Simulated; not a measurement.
# MnF3, LDA +U: a self-consistent calculation at fixed positions

Program: an electronic-structure code (development build), plane waves with its own PAW datasets. The cell is a known structure type with other elements put in, at an estimated volume. It was generated, and needn't be a real material.

## Input

Lengths are in Å, energies in eV and positions fractional. Keys for the starting density, mixing and convergence are left out.

```yaml
crystal:
  lattice:
    - [3.91849669, 0.0, 0.0]
    - [0.0, 3.91849669, 0.0]
    - [0.0, 0.0, 3.91849669]
  atoms:
    - { symbol: Mn, position: [0.0, 0.0, 0.0], spin: 4.0 }
    - { symbol: F, position: [0.5, 0.0, 0.0] }
    - { symbol: F, position: [0.0, 0.5, 0.0] }
    - { symbol: F, position: [0.0, 0.0, 0.5] }
kpoints:
  mp_grid: { grid: [5, 5, 5], shift: [0.0, 0.0, 0.0] }
magnetization:
  spin_polarized: true
scf:
  occupations: { method: gaussian, width: 0.0143 }
  lower_state_search: "off"
hamiltonian:
  pseudopotentials: { kind: paw }
  xc: lda
  hubbard:
    projectors: all-electron-ortho-atomic
    sites: [{ species: Mn, l: d, u_eff: 5.43 }]
basis:
  ecutwfc: 420
```

## Result

- Free energy: -6220.8154 eV per cell, -1555.2039 eV per atom (its zero depends on the PAW datasets)
- Energy extrapolated to zero smearing: -6220.8154 eV per cell
- Valence electrons: 36
- k-points at the start of the run: 10
- Spin: collinear
- Total spin moment of the cell: about 4.0 μB

Electrons near each atom are the smooth valence density's integral over a sphere (radii in Å: Mn 1.40, F 0.96). The spheres may overlap, only waves up to 11 Å⁻¹ are summed, and the values aren't ionic charges. The spin moments are the program's own, from other spheres that don't overlap.

| Atom | Electrons | Spin moment, μB |
|---|---|---|
| Mn 1 | 14.75 | 3.58 |
| F 2 | 6.69 | -0.05 |
| F 3 | 6.69 | -0.05 |
| F 4 | 6.69 | -0.05 |

Eigenvalues of the Hubbard occupation matrices (spin up; spin down):

- Mn 1 3d: 0.74 0.74 1.00 1.00 1.00; 0.05 0.05 0.05 0.12 0.12

Long-wave Fourier components of the smooth valence density, as the integral over the cell of the density times exp(-iG·r), in electrons:

| h k l | d, Å | Re | Im |
|---|---|---|---|
| 0 0 1 | 3.918 | 17.5 | 0.00 |
| 0 1 0 | 3.918 | 17.5 | 0.00 |
| 1 0 0 | 3.918 | 17.5 | 0.00 |
| 0 1 1 | 2.771 | 4.42 | 0.00 |
| 0 1 -1 | 2.771 | 4.42 | 0.00 |
| 1 0 1 | 2.771 | 4.42 | 0.00 |
| 1 0 -1 | 2.771 | 4.42 | 0.00 |
| 1 1 0 | 2.771 | 4.42 | 0.00 |
| 1 -1 0 | 2.771 | 4.42 | 0.00 |
| 1 1 1 | 2.262 | -5.04 | 0.00 |
| 1 1 -1 | 2.262 | -5.04 | 0.00 |
| 1 -1 1 | 2.262 | -5.04 | 0.00 |
| 1 -1 -1 | 2.262 | -5.04 | 0.00 |
| 0 0 2 | 1.959 | 19.0 | 0.00 |

This state isn't known to be the ground state.
